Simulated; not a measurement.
# Si17C18, r2SCAN: a self-consistent calculation at fixed positions

Program: an electronic-structure code (development build), plane waves with its own PAW datasets. The cell is a crystal's, with a point defect. It was generated, and needn't be a real material.

## Input

Lengths are in Å, energies in eV and positions fractional. Keys for the starting density, mixing and convergence are left out.

```yaml
crystal:
  lattice:
    - [9.28871715, 0.0, 0.0]
    - [-4.64435857, 8.04426502, 0.0]
    - [0.0, 0.0, 5.00042606]
  atoms:
    - { symbol: Si, position: [0.111111111, 0.222222222, 0.0] }
    - { symbol: Si, position: [0.111111111, 0.555555556, 0.0] }
    - { symbol: Si, position: [0.444444444, 0.888888889, 0.0] }
    - { symbol: Si, position: [0.444444444, 0.222222222, 0.0] }
    - { symbol: Si, position: [0.444444444, 0.555555556, 0.0] }
    - { symbol: Si, position: [0.777777778, 0.888888889, 0.0] }
    - { symbol: Si, position: [0.777777778, 0.222222222, 0.0] }
    - { symbol: Si, position: [0.777777778, 0.555555556, 0.0] }
    - { symbol: Si, position: [0.222222222, 0.777777778, 0.5] }
    - { symbol: Si, position: [0.222222222, 0.111111111, 0.5] }
    - { symbol: Si, position: [0.222222222, 0.444444444, 0.5] }
    - { symbol: Si, position: [0.555555556, 0.777777778, 0.5] }
    - { symbol: Si, position: [0.555555556, 0.111111111, 0.5] }
    - { symbol: Si, position: [0.555555556, 0.444444444, 0.5] }
    - { symbol: Si, position: [0.888888889, 0.777777778, 0.5] }
    - { symbol: Si, position: [0.888888889, 0.111111111, 0.5] }
    - { symbol: Si, position: [0.888888889, 0.444444444, 0.5] }
    - { symbol: C, position: [0.111111111, 0.888888889, 0.378905373], spin: 0.25 }
    - { symbol: C, position: [0.111111111, 0.222222222, 0.379] }
    - { symbol: C, position: [0.111111111, 0.555555556, 0.379] }
    - { symbol: C, position: [0.444444444, 0.888888889, 0.379] }
    - { symbol: C, position: [0.444444444, 0.222222222, 0.379] }
    - { symbol: C, position: [0.444444444, 0.555555556, 0.379] }
    - { symbol: C, position: [0.777777778, 0.888888889, 0.379] }
    - { symbol: C, position: [0.777777778, 0.222222222, 0.379] }
    - { symbol: C, position: [0.777777778, 0.555555556, 0.379] }
    - { symbol: C, position: [0.222194364, 0.777805636, 0.879030338], spin: 0.25 }
    - { symbol: C, position: [0.222194364, 0.111055394, 0.879030338], spin: 0.25 }
    - { symbol: C, position: [0.222222222, 0.444444444, 0.879] }
    - { symbol: C, position: [0.555555556, 0.777777778, 0.879] }
    - { symbol: C, position: [0.555555556, 0.111111111, 0.879] }
    - { symbol: C, position: [0.555555556, 0.444444444, 0.879] }
    - { symbol: C, position: [0.888944606, 0.777805636, 0.879030338], spin: 0.25 }
    - { symbol: C, position: [0.888888889, 0.111111111, 0.879] }
    - { symbol: C, position: [0.888888889, 0.444444444, 0.879] }
kpoints:
  mp_grid: { grid: [3, 3, 4], shift: [0.0, 0.0, 0.0] }
magnetization:
  spin_polarized: true
scf:
  occupations: { method: fermi_dirac, width: 0.017 }
hamiltonian:
  pseudopotentials: { kind: paw }
  xc: r2scan
basis:
  ecutwfc: 500
total_charge: -3
```

## Result

- Free energy: -15365.7700 eV per cell, -439.0220 eV per atom (its zero depends on the PAW datasets)
- Energy extrapolated to zero smearing: -15365.7684 eV per cell
- Valence electrons: 143
- k-points at the start of the run: 10
- Spin: collinear
- Total spin moment of the cell: about 1.0 μB

Electrons near each atom are the smooth valence density's integral over a sphere (radii in Å: Si 1.40, C 1.06). The spheres may overlap, only waves up to 11 Å⁻¹ are summed, and the values aren't ionic charges. The spin moments are the program's own, from other spheres that don't overlap.

| Atom | Electrons | Spin moment, μB |
|---|---|---|
| Si 1 | 4.59 | 0.00 |
| Si 2 | 4.59 | 0.00 |
| Si 3 | 4.59 | 0.00 |
| Si 4 | 4.59 | 0.00 |
| Si 5 | 4.56 | 0.00 |
| Si 6 | 4.59 | 0.00 |
| Si 7 | 4.60 | 0.00 |
| Si 8 | 4.59 | 0.00 |
| Si 9 | 4.56 | 0.00 |
| Si 10 | 4.56 | 0.00 |
| Si 11 | 4.57 | 0.00 |
| Si 12 | 4.57 | 0.00 |
| Si 13 | 4.57 | 0.00 |
| Si 14 | 4.57 | 0.00 |
| Si 15 | 4.56 | 0.00 |
| Si 16 | 4.57 | 0.00 |
| Si 17 | 4.57 | 0.00 |
| C 18 | 4.00 | 0.40 |
| C 19 | 4.32 | 0.00 |
| C 20 | 4.32 | 0.00 |
| C 21 | 4.32 | 0.00 |
| C 22 | 4.32 | 0.00 |
| C 23 | 4.33 | 0.00 |
| C 24 | 4.32 | 0.00 |
| C 25 | 4.33 | 0.00 |
| C 26 | 4.32 | 0.00 |
| C 27 | 4.07 | 0.06 |
| C 28 | 4.07 | 0.06 |
| C 29 | 4.33 | 0.00 |
| C 30 | 4.33 | 0.00 |
| C 31 | 4.33 | 0.00 |
| C 32 | 4.33 | 0.00 |
| C 33 | 4.07 | 0.06 |
| C 34 | 4.33 | 0.00 |
| C 35 | 4.33 | 0.00 |

Long-wave Fourier components of the smooth valence density, as its integral over the cell times exp(-iG·r), in electrons:

| h k l | d, Å | Re | Im |
|---|---|---|---|
| 0 1 0 | 8.044 | -2.33 | -1.89 |
| 1 0 0 | 8.044 | -2.33 | 1.89 |
| 1 -1 0 | 8.044 | -0.47 | 2.97 |
| 0 0 1 | 5.000 | -1.94 | 0.35 |
| 1 -2 0 | 4.644 | 1.10 | 1.91 |
| 1 1 0 | 4.644 | -2.21 | 0.00 |
| 2 -1 0 | 4.644 | 1.10 | 1.91 |
| 0 1 1 | 4.247 | -1.53 | -1.11 |
| 0 1 -1 | 4.247 | -1.30 | -1.16 |
| 1 0 1 | 4.247 | -1.30 | 1.16 |
| 1 0 -1 | 4.247 | -1.53 | 1.11 |
| 1 -1 1 | 4.247 | -0.20 | 1.88 |
| 1 -1 -1 | 4.247 | -0.35 | 1.70 |
| 0 2 0 | 4.022 | -0.59 | -1.71 |

This state isn't known to be the ground state.
